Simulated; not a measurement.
# Ru2O4, a composed functional: a self-consistent calculation at fixed positions

Program: an electronic-structure code (development build), plane waves with its own PAW datasets. The cell matches entry 9007541 of the Crystallography Open Database, at 0.998 times its volume per atom.

## Input

Lengths are in Å, energies in eV and positions fractional. Keys for the starting density, mixing and convergence are left out.

```yaml
crystal:
  lattice:
    - [4.48894269, 0.0, 0.0]
    - [0.0, 4.48894269, 0.0]
    - [0.0, 0.0, 3.10455472]
  atoms:
    - { symbol: Ru, position: [0.0, 0.0, 0.0] }
    - { symbol: Ru, position: [0.5, 0.5, 0.5] }
    - { symbol: O, position: [0.3058, 0.3058, 0.0] }
    - { symbol: O, position: [0.1942, 0.8058, 0.5] }
    - { symbol: O, position: [0.6942, 0.6942, 0.0] }
    - { symbol: O, position: [0.8058, 0.1942, 0.5] }
kpoints:
  mp_grid: { grid: [4, 4, 6], shift: [0.5, 0.5, 0.0] }
magnetization:
  spin_polarized: false
scf:
  occupations: { method: fermi_dirac }
  lower_state_search: "off"
hamiltonian:
  pseudopotentials: { kind: paw }
  xc: { exchange: r2scan, correlation: pbesol }
basis:
  ecutwfc: 500
```

## Result

- Free energy: -14073.5554 eV per cell, -2345.5926 eV per atom (its zero depends on the PAW datasets)
- Energy extrapolated to zero smearing: -14073.5032 eV per cell
- Valence electrons: 56
- k-points at the start of the run: 12
- Spin: not polarised

Electrons near each atom are the smooth valence density's integral over a sphere (radii in Å: Ru 1.40, O 0.95). The spheres may overlap, only waves up to 11 Å⁻¹ are summed, and the values aren't ionic charges.

| Atom | Electrons |
|---|---|
| Ru 1 | 15.81 |
| Ru 2 | 15.81 |
| O 3 | 5.79 |
| O 4 | 5.79 |
| O 5 | 5.79 |
| O 6 | 5.79 |

Long-wave Fourier components of the smooth valence density, as its integral over the cell times exp(-iG·r), in electrons:

| h k l | d, Å | Re | Im |
|---|---|---|---|
| 1 1 0 | 3.174 | 22.0 | 0.00 |
| 1 -1 0 | 3.174 | 22.0 | 0.00 |
| 0 1 1 | 2.553 | 10.7 | 0.00 |
| 0 1 -1 | 2.553 | 10.7 | 0.00 |
| 1 0 1 | 2.553 | 10.7 | 0.00 |
| 1 0 -1 | 2.553 | 10.7 | 0.00 |
| 0 2 0 | 2.244 | 3.22 | 0.00 |
| 2 0 0 | 2.244 | 3.22 | 0.00 |
| 1 1 1 | 2.220 | -12.0 | 0.00 |
| 1 1 -1 | 2.220 | -12.0 | 0.00 |
| 1 -1 1 | 2.220 | 12.0 | 0.00 |
| 1 -1 -1 | 2.220 | 12.0 | 0.00 |
| 1 2 0 | 2.007 | 7.45 | 0.00 |
| 1 -2 0 | 2.007 | -7.45 | 0.00 |

This state isn't known to be the ground state.
